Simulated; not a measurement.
# Y4Te4, r2SCAN: a self-consistent calculation at fixed positions

Program: an electronic-structure code (development build), plane waves with its own PAW datasets. The cell is strained, with displaced atoms. It was generated, and needn't be a real material.

## Input

Lengths are in Å, energies in eV and positions fractional. Keys for the starting density, mixing and convergence are left out.

```yaml
crystal:
  lattice:
    - [-2.998896, 6.053428, 3.066289]
    - [2.989588, -2.943349, 5.956541]
    - [2.95667, 2.986567, 0.038068]
  atoms:
    - { symbol: "Y", position: [0.234677, 0.371534, 0.92921] }
    - { symbol: "Y", position: [0.265348, 0.855243, 0.381361] }
    - { symbol: "Y", position: [0.754808, 0.113067, 0.610284] }
    - { symbol: "Y", position: [0.72352, 0.600693, 0.157415] }
    - { symbol: Te, position: [0.987829, 0.000565, 0.992519] }
    - { symbol: Te, position: [0.010521, 0.514194, 0.517494] }
    - { symbol: Te, position: [0.497208, 0.753178, 0.800221] }
    - { symbol: Te, position: [0.502663, 0.256457, 0.237013] }
kpoints:
  mp_grid: { grid: [3, 3, 5], shift: [0.0, 0.5, 0.5] }
magnetization:
  spin_polarized: false
scf:
  occupations: { method: fermi_dirac, width: 0.0258 }
  lower_state_search: "off"
hamiltonian:
  pseudopotentials: { kind: paw }
  xc: r2scan
basis:
  ecutwfc: 500
```

## Result

- Free energy: -43428.9751 eV per cell, -5428.6219 eV per atom (its zero depends on the PAW datasets)
- Energy extrapolated to zero smearing: -43428.9682 eV per cell
- Valence electrons: 108
- k-points at the start of the run: 23
- Spin: not polarised

Electrons near each atom are the smooth valence density's integral over a sphere (radii in Å: Y 1.40, Te 1.40). The spheres may overlap, only waves up to 11 Å⁻¹ are summed, and the values aren't ionic charges.

| Atom | Electrons |
|---|---|
| Y 1 | 8.97 |
| Y 2 | 9.01 |
| Y 3 | 8.96 |
| Y 4 | 8.99 |
| Te 5 | 14.38 |
| Te 6 | 14.41 |
| Te 7 | 14.46 |
| Te 8 | 14.41 |

Long-wave Fourier components of the smooth valence density, as its integral over the cell times exp(-iG·r), in electrons:

| h k l | d, Å | Re | Im |
|---|---|---|---|
| 0 1 0 | 7.182 | -1.43 | 1.30 |
| 1 0 0 | 6.978 | -1.34 | 0.08 |
| 1 -1 0 | 5.487 | -1.10 | 3.34 |
| 1 1 0 | 4.631 | 2.11 | 1.09 |
| 1 0 1 | 4.044 | -4.24 | 3.11 |
| 0 0 1 | 4.003 | 4.28 | -1.85 |
| 0 2 0 | 3.591 | 0.92 | -0.53 |
| 0 1 1 | 3.589 | -1.81 | 1.70 |
| 1 -1 1 | 3.581 | 2.41 | 1.97 |
| 2 0 0 | 3.489 | 18.5 | -1.42 |
| 1 1 1 | 3.469 | 17.3 | -4.73 |
| 1 -2 0 | 3.437 | 18.4 | 7.07 |
| 0 1 -1 | 3.411 | 18.2 | -3.70 |
| 2 -1 0 | 3.369 | 1.23 | 5.33 |

This state isn't known to be the ground state.
